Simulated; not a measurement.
# Ca2Au2Ge2, r2SCAN with spin-orbit coupling: a self-consistent calculation at fixed positions

Program: an electronic-structure code (development build), plane waves with its own PAW datasets. The cell is a known structure type with other elements put in, at an estimated volume. It was generated, and needn't be a real material.

## Input

Lengths are in Å, energies in eV and positions fractional. Keys for the starting density, mixing and convergence are left out.

```yaml
crystal:
  lattice:
    - [4.475, 0.0, 0.0]
    - [-2.2375, 3.875466, 0.0]
    - [0.0, 0.0, 7.354212]
  atoms:
    - { symbol: Ca, position: [0.0, 0.0, 0.9628] }
    - { symbol: Ca, position: [0.0, 0.0, 0.4628] }
    - { symbol: Au, position: [0.3333, 0.6667, 0.25] }
    - { symbol: Au, position: [0.6666, 0.3333, 0.75] }
    - { symbol: Ge, position: [0.3333, 0.6667, 0.6705] }
    - { symbol: Ge, position: [0.6666, 0.3333, 0.1705] }
kpoints:
  mp_grid: { grid: [5, 5, 3], shift: [0.0, 0.0, 0.0] }
magnetization:
  noncollinear: true
  spin_orbit: true
scf:
  occupations: { method: fermi_dirac, width: 0.0734 }
hamiltonian:
  pseudopotentials: { kind: paw_fr }
  xc: r2scan
basis:
  ecutwfc: 500
```

## Result

- Free energy: -38523.8716 eV per cell, -6420.6453 eV per atom (its zero depends on the PAW datasets)
- Energy extrapolated to zero smearing: -38523.8443 eV per cell
- Valence electrons: 86
- k-points at the start of the run: 24
- Spin: spinor wavefunctions, with every site's spin moment under 0.01 μB

Electrons near each atom are the smooth valence density's integral over a sphere (radii in Å: Ca 1.40, Au 1.40, Ge 1.40). The spheres may overlap, only waves up to 11 Å⁻¹ are summed, and the values aren't ionic charges.

| Atom | Electrons |
|---|---|
| Ca 1 | 8.48 |
| Ca 2 | 8.48 |
| Au 3 | 17.98 |
| Au 4 | 17.98 |
| Ge 5 | 12.96 |
| Ge 6 | 12.96 |

Long-wave Fourier components of the smooth valence density, as the integral over the cell of the density times exp(-iG·r), in electrons:

| h k l | d, Å | Re | Im |
|---|---|---|---|
| 0 1 0 | 3.876 | -11.6 | 0.00 |
| 1 0 0 | 3.876 | -11.6 | -0.01 |
| 1 -1 0 | 3.876 | -11.6 | -0.01 |
| 0 0 2 | 3.677 | -27.3 | -12.2 |
| 0 1 1 | 3.429 | 6.80 | -8.65 |
| 0 1 -1 | 3.429 | -6.80 | -8.65 |
| 1 0 1 | 3.429 | -6.80 | 8.65 |
| 1 0 -1 | 3.429 | 6.79 | 8.65 |
| 1 -1 1 | 3.429 | 6.80 | -8.65 |
| 1 -1 -1 | 3.429 | -6.79 | -8.65 |
| 0 1 2 | 2.667 | 24.2 | 12.1 |
| 0 1 -2 | 2.667 | 24.2 | -12.1 |
| 1 0 2 | 2.667 | 24.2 | 12.1 |
| 1 0 -2 | 2.667 | 24.2 | -12.1 |

This state isn't known to be the ground state.
